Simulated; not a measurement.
# Ni4Y6, r2SCAN: a self-consistent calculation at fixed positions

Program: an electronic-structure code (development build), plane waves with its own PAW datasets. The cell is a known structure type with other elements put in, at an estimated volume. It was generated, and needn't be a real material.

## Input

Lengths are in Å, energies in eV and positions fractional. Keys for the starting density, mixing and convergence are left out.

```yaml
crystal:
  lattice:
    - [3.918506, 6.787052, 0.0]
    - [-3.918506, 6.787052, 0.0]
    - [0.0, 0.0, 3.912038]
  atoms:
    - { symbol: Ni, position: [0.0, 0.0, 0.0] }
    - { symbol: Ni, position: [0.0, 0.0, 0.5] }
    - { symbol: Ni, position: [0.3333, 0.3334, 0.25] }
    - { symbol: Ni, position: [0.6666, 0.6667, 0.75] }
    - { symbol: "Y", position: [0.3847, 0.7068, 0.25] }
    - { symbol: "Y", position: [0.2932, 0.0915, 0.75] }
    - { symbol: "Y", position: [0.9085, 0.3847, 0.25] }
    - { symbol: "Y", position: [0.6153, 0.2932, 0.75] }
    - { symbol: "Y", position: [0.7068, 0.9085, 0.25] }
    - { symbol: "Y", position: [0.0915, 0.6153, 0.75] }
kpoints:
  mp_grid: { grid: [3, 3, 5], shift: [0.0, 0.0, 0.5] }
magnetization:
  spin_polarized: false
scf:
  occupations: { method: gaussian, width: 0.0427 }
  lower_state_search: "off"
hamiltonian:
  pseudopotentials: { kind: paw }
  xc: r2scan
basis:
  ecutwfc: 500
```

## Result

- Free energy: -46540.0749 eV per cell, -4654.0075 eV per atom (its zero depends on the PAW datasets)
- Energy extrapolated to zero smearing: -46540.0656 eV per cell
- Valence electrons: 138
- k-points at the start of the run: 15
- Spin: not polarised

Electrons near each atom are the smooth valence density's integral over a sphere (radii in Å: Ni 1.38, Y 1.40). The spheres may overlap, only waves up to 11 Å⁻¹ are summed, and the values aren't ionic charges.

| Atom | Electrons |
|---|---|
| Ni 1 | 18.65 |
| Ni 2 | 18.65 |
| Ni 3 | 17.68 |
| Ni 4 | 17.68 |
| Y 5 | 8.92 |
| Y 6 | 8.92 |
| Y 7 | 8.92 |
| Y 8 | 8.92 |
| Y 9 | 8.92 |
| Y 10 | 8.92 |

Long-wave Fourier components of the smooth valence density, as its integral over the cell times exp(-iG·r), in electrons:

| h k l | d, Å | Re | Im |
|---|---|---|---|
| 1 1 0 | 6.787 | 13.6 | 0.00 |
| 0 1 0 | 6.787 | 13.6 | 0.01 |
| 1 0 0 | 6.787 | 13.6 | -0.01 |
| 1 2 0 | 3.918 | 45.6 | -0.01 |
| 2 1 0 | 3.918 | 45.6 | 0.01 |
| 1 -1 0 | 3.918 | 45.6 | 0.02 |
| 2 2 0 | 3.393 | 10.5 | 0.00 |
| 0 2 0 | 3.393 | 10.5 | 0.01 |
| 2 0 0 | 3.393 | 10.5 | -0.01 |
| 1 1 1 | 3.389 | 15.0 | 0.00 |
| 1 1 -1 | 3.389 | -15.0 | 0.00 |
| 0 1 1 | 3.389 | -15.0 | 0.01 |
| 0 1 -1 | 3.389 | 15.0 | -0.01 |
| 1 0 1 | 3.389 | -15.0 | -0.01 |

This state isn't known to be the ground state.
